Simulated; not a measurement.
# Ge2N2, PBE: a self-consistent calculation at fixed positions

Program: an electronic-structure code (development build), plane waves with its own PAW datasets. The cell is a known structure type with other elements put in, then strained and with its atoms displaced. It was generated, and needn't be a real material.

## Input

Lengths are in Å, energies in eV and positions fractional. Keys for the starting density, mixing and convergence are left out.

```yaml
crystal:
  lattice:
    - [3.110733, -0.004551, 0.025253]
    - [-1.559308, 2.736237, -0.059468]
    - [0.041138, -0.088113, 5.10207]
  atoms:
    - { symbol: Ge, position: [0.673667, 0.335168, 0.994317] }
    - { symbol: Ge, position: [0.338122, 0.657373, 0.502537] }
    - { symbol: "N", position: [0.666692, 0.343488, 0.393002] }
    - { symbol: "N", position: [0.324098, 0.645485, 0.873495] }
kpoints:
  mp_grid: { grid: [7, 7, 4], shift: [0.0, 0.0, 0.0] }
magnetization:
  spin_polarized: false
scf:
  occupations: { method: fermi_dirac, width: 0.0277 }
  lower_state_search: "off"
hamiltonian:
  pseudopotentials: { kind: paw }
  xc: pbe
basis:
  ecutwfc: 420
```

## Result

- Free energy: -9354.0830 eV per cell, -2338.5208 eV per atom (its zero depends on the PAW datasets)
- Energy extrapolated to zero smearing: -9354.0809 eV per cell
- Valence electrons: 38
- k-points at the start of the run: 99
- Spin: not polarised

Electrons near each atom are the smooth valence density's integral over a sphere (radii in Å: Ge 1.40, N 1.02). The spheres may overlap, only waves up to 11 Å⁻¹ are summed, and the values aren't ionic charges.

| Atom | Electrons |
|---|---|
| Ge 1 | 13.97 |
| Ge 2 | 14.25 |
| N 3 | 5.09 |
| N 4 | 5.13 |

Long-wave Fourier components of the smooth valence density, as its integral over the cell times exp(-iG·r), in electrons:

| h k l | d, Å | Re | Im |
|---|---|---|---|
| 0 0 1 | 5.099 | -0.35 | 1.01 |
| 0 1 0 | 2.733 | -13.3 | -0.35 |
| 1 -1 0 | 2.706 | -11.3 | 0.52 |
| 1 0 0 | 2.700 | -11.9 | 0.25 |
| 0 0 2 | 2.550 | 18.0 | 6.15 |
| 0 1 -1 | 2.444 | 3.26 | -10.5 |
| 1 -1 1 | 2.422 | -3.99 | -11.4 |
| 1 0 -1 | 2.389 | -2.34 | 11.2 |
| 1 0 1 | 2.384 | 3.83 | 10.7 |
| 0 1 1 | 2.375 | -2.47 | -11.3 |
| 1 -1 -1 | 2.360 | 2.38 | -10.6 |
| 0 1 -2 | 1.897 | -8.31 | 1.81 |
| 1 -1 2 | 1.885 | -6.25 | -1.80 |
| 1 0 -2 | 1.857 | -6.50 | 2.44 |

This state isn't known to be the ground state.
